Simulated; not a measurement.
# S6Mn2Re2, PBEsol: a self-consistent calculation at fixed positions

Program: an electronic-structure code (development build), plane waves with its own PAW datasets. The cell is a known structure type with other elements put in, at an estimated volume. It was generated, and needn't be a real material.

## Input

Lengths are in Å, energies in eV and positions fractional. Keys for the starting density, mixing and convergence are left out.

```yaml
crystal:
  lattice:
    - [3.617851, 0.0, 0.0]
    - [1.808926, -5.846451, 0.0]
    - [0.0, 0.0, -8.419258]
  atoms:
    - { symbol: S, position: [0.08702, 0.82596, 0.75] }
    - { symbol: S, position: [0.91298, 0.17404, 0.25] }
    - { symbol: Mn, position: [0.0, 0.0, 0.0] }
    - { symbol: Mn, position: [0.0, 0.0, 0.5] }
    - { symbol: Re, position: [0.74949, 0.50102, 0.75] }
    - { symbol: Re, position: [0.25051, 0.49898, 0.25] }
    - { symbol: S, position: [0.35334, 0.29332, 0.93962] }
    - { symbol: S, position: [0.64666, 0.70668, 0.43962] }
    - { symbol: S, position: [0.64666, 0.70668, 0.06038] }
    - { symbol: S, position: [0.35334, 0.29332, 0.56038] }
kpoints:
  mp_grid: { grid: [5, 3, 2], shift: [0.0, 0.0, 0.0] }
magnetization:
  spin_polarized: false
scf:
  occupations: { method: fermi_dirac, width: 0.0514 }
  lower_state_search: "off"
hamiltonian:
  pseudopotentials: { kind: paw }
  xc: pbesol
basis:
  ecutwfc: 420
```

## Result

- Free energy: -34517.4695 eV per cell, -3451.7469 eV per atom (its zero depends on the PAW datasets)
- Energy extrapolated to zero smearing: -34517.3775 eV per cell
- Valence electrons: 96
- k-points at the start of the run: 16
- Spin: not polarised

Electrons near each atom are the smooth valence density's integral over a sphere (radii in Å: S 1.32, Mn 1.40, Re 1.40). The spheres may overlap, only waves up to 11 Å⁻¹ are summed, and the values aren't ionic charges.

| Atom | Electrons |
|---|---|
| S 1 | 5.34 |
| S 2 | 5.34 |
| Mn 3 | 14.45 |
| Mn 4 | 14.45 |
| Re 5 | 13.18 |
| Re 6 | 13.18 |
| S 7 | 5.19 |
| S 8 | 5.19 |
| S 9 | 5.19 |
| S 10 | 5.19 |

Long-wave Fourier components of the smooth valence density, as its integral over the cell times exp(-iG·r), in electrons:

| h k l | d, Å | Re | Im |
|---|---|---|---|
| 0 1 0 | 5.846 | 1.06 | 0.00 |
| 0 1 1 | 4.802 | -1.75 | 0.00 |
| 0 1 -1 | 4.802 | 1.75 | 0.00 |
| 0 0 2 | 4.210 | 6.42 | 0.00 |
| 1 1 0 | 3.456 | 20.1 | 0.00 |
| 1 0 0 | 3.456 | 20.1 | 0.00 |
| 0 1 2 | 3.416 | 35.3 | 0.00 |
| 0 1 -2 | 3.416 | 35.3 | 0.00 |
| 1 0 1 | 3.197 | -11.1 | 0.00 |
| 1 0 -1 | 3.197 | 11.1 | 0.00 |
| 1 1 1 | 3.197 | 11.1 | 0.00 |
| 1 1 -1 | 3.197 | -11.1 | 0.00 |
| 0 2 0 | 2.923 | 25.1 | 0.00 |
| 0 2 1 | 2.761 | -5.03 | 0.00 |

This state isn't known to be the ground state.
